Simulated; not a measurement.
# Bi4Cl7BrCu4S4, a composed functional: a self-consistent calculation at fixed positions

Program: an electronic-structure code (development build), plane waves with its own PAW datasets. The cell is a crystal's, with a point defect. It was generated, and needn't be a real material.

## Input

Lengths are in Å, energies in eV and positions fractional. Keys for the starting density, mixing and convergence are left out.

```yaml
crystal:
  lattice:
    - [7.71592, 0.058017, -0.048455]
    - [1.882255, -6.318124, -0.116914]
    - [3.910437, -0.111922, -8.537699]
  atoms:
    - { symbol: Bi, position: [0.273578, 0.361019, 0.752403] }
    - { symbol: Bi, position: [0.785461, 0.414499, 0.737659] }
    - { symbol: Bi, position: [0.227799, 0.580472, 0.25866] }
    - { symbol: Bi, position: [0.736932, 0.601817, 0.250355] }
    - { symbol: Cl, position: [0.447953, 0.306103, 0.459691] }
    - { symbol: Cl, position: [0.946458, 0.270161, 0.451971] }
    - { symbol: Cl, position: [0.375546, 0.667627, 0.938167] }
    - { symbol: Cl, position: [0.830288, 0.701314, 0.957335] }
    - { symbol: Br, position: [0.015482, 0.724813, 0.595769] }
    - { symbol: Cl, position: [0.568357, 0.702254, 0.556103] }
    - { symbol: Cl, position: [0.160046, 0.268098, 0.05038] }
    - { symbol: Cl, position: [0.619587, 0.335278, 0.046403] }
    - { symbol: Cu, position: [0.249748, 0.012139, 0.490887] }
    - { symbol: Cu, position: [0.773299, 0.021821, 0.497973] }
    - { symbol: Cu, position: [0.993401, 0.021751, 0.001238] }
    - { symbol: Cu, position: [0.512233, 0.995193, 0.001186] }
    - { symbol: S, position: [0.080974, 0.109092, 0.766985] }
    - { symbol: S, position: [0.604282, 0.126589, 0.77357] }
    - { symbol: S, position: [0.419512, 0.862711, 0.231097] }
    - { symbol: S, position: [0.910571, 0.86182, 0.247311] }
kpoints:
  mp_grid: { grid: [3, 3, 2], shift: [0.0, 0.0, 0.5] }
magnetization:
  spin_polarized: false
scf:
  occupations: { method: fermi_dirac }
  lower_state_search: "off"
hamiltonian:
  pseudopotentials: { kind: paw }
  xc: { exchange: { slater: 0.64, rpbe: 0.36 }, correlation: vwn5 }
basis:
  ecutwfc: 420
```

## Result

- Free energy: -89095.5635 eV per cell, -4454.7782 eV per atom (its zero depends on the PAW datasets)
- Energy extrapolated to zero smearing: -89095.5595 eV per cell
- Valence electrons: 216
- k-points at the start of the run: 9
- Spin: not polarised

Electrons near each atom are the smooth valence density's integral over a sphere (radii in Å: Bi 1.40, Cl 1.28, Br 1.40, Cu 1.40, S 1.32). The spheres may overlap, only waves up to 11 Å⁻¹ are summed, and the values aren't ionic charges.

| Atom | Electrons |
|---|---|
| Bi 1 | 12.81 |
| Bi 2 | 12.76 |
| Bi 3 | 12.63 |
| Bi 4 | 12.80 |
| Cl 5 | 6.26 |
| Cl 6 | 6.30 |
| Cl 7 | 6.21 |
| Cl 8 | 6.27 |
| Br 9 | 6.15 |
| Cl 10 | 6.22 |
| Cl 11 | 6.26 |
| Cl 12 | 6.25 |
| Cu 13 | 18.30 |
| Cu 14 | 18.48 |
| Cu 15 | 18.71 |
| Cu 16 | 18.90 |
| S 17 | 5.61 |
| S 18 | 5.57 |
| S 19 | 5.51 |
| S 20 | 5.47 |

Long-wave Fourier components of the smooth valence density, as its integral over the cell times exp(-iG·r), in electrons:

| h k l | d, Å | Re | Im |
|---|---|---|---|
| 0 0 1 | 8.509 | 1.49 | 0.98 |
| 1 0 1 | 6.801 | -6.77 | 1.25 |
| 1 0 0 | 6.788 | 2.19 | 4.80 |
| 0 1 0 | 6.330 | 30.5 | -7.54 |
| 1 1 1 | 5.415 | -3.44 | -1.40 |
| 1 1 0 | 5.314 | -1.23 | -3.98 |
| 0 1 1 | 5.161 | 25.8 | 2.85 |
| 0 1 -1 | 5.000 | -25.9 | 1.79 |
| 1 0 2 | 4.510 | 1.51 | 2.01 |
| 1 0 -1 | 4.499 | -3.32 | -0.67 |
| 0 0 2 | 4.255 | 38.6 | 0.77 |
| 1 -1 0 | 4.156 | 11.5 | 2.83 |
| 1 -1 1 | 4.115 | 2.50 | 4.56 |
| 1 1 2 | 4.069 | 6.73 | -0.75 |

This state isn't known to be the ground state.
